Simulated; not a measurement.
# ScAl, r2SCAN0: a self-consistent calculation at fixed positions

Program: an electronic-structure code (development build), plane waves with its own PAW datasets. The cell is a known structure type with other elements put in, at an estimated volume. It was generated, and needn't be a real material.

## Input

Lengths are in Å, energies in eV and positions fractional. Keys for the starting density, mixing and convergence are left out.

```yaml
crystal:
  lattice:
    - [0.0, 2.621121, 2.621121]
    - [2.621121, 0.0, 2.621121]
    - [2.621121, 2.621121, 0.0]
  atoms:
    - { symbol: Sc, position: [0.0, 0.0, 0.0] }
    - { symbol: Al, position: [0.5, 0.5, 0.5] }
kpoints:
  mp_grid: { grid: [4, 4, 4], shift: [0, 0, 0] }
magnetization:
  spin_polarized: false
scf:
  occupations: { method: gaussian, width: 0.0816 }
hamiltonian:
  pseudopotentials: { kind: paw }
  xc: r2scan0
basis:
  ecutwfc: 500
```

## Result

The hybrid ran on the mesh above. Its free energy and density were then corrected to a 6×6×6 mesh, by adding the change that an r2SCAN run showed between the two meshes.

- Free energy: -2679.1852 eV per cell, -1339.5926 eV per atom (its zero depends on the PAW datasets)
- Valence electrons: 14
- k-points at the start of the run: 8
- Spin: not polarised

Electrons near each atom are the smooth valence density's integral over a sphere (radii in Å: Sc 1.40, Al 1.40). The spheres may overlap, only waves up to 11 Å⁻¹ are summed, and the values aren't ionic charges.

| Atom | Electrons |
|---|---|
| Sc 1 | 9.74 |
| Al 2 | 2.33 |

Long-wave Fourier components of the smooth valence density, as its integral over the cell times exp(-iG·r), in electrons:

| h k l | d, Å | Re | Im |
|---|---|---|---|
| 0 1 0 | 3.027 | 5.81 | 0.00 |
| 1 0 0 | 3.027 | 5.81 | 0.00 |
| 1 1 1 | 3.027 | 5.81 | 0.00 |
| 0 0 1 | 3.027 | 5.81 | 0.00 |
| 0 1 1 | 2.621 | 5.64 | 0.00 |
| 1 0 1 | 2.621 | 5.64 | 0.00 |
| 1 1 0 | 2.621 | 5.64 | 0.00 |
| 0 1 -1 | 1.853 | 3.54 | 0.00 |
| 1 0 -1 | 1.853 | 3.54 | 0.00 |
| 1 1 2 | 1.853 | 3.54 | 0.00 |
| 1 2 1 | 1.853 | 3.54 | 0.00 |
| 1 -1 0 | 1.853 | 3.54 | 0.00 |
| 2 1 1 | 1.853 | 3.54 | 0.00 |
| 0 1 2 | 1.581 | 2.87 | 0.00 |

This state isn't known to be the ground state.
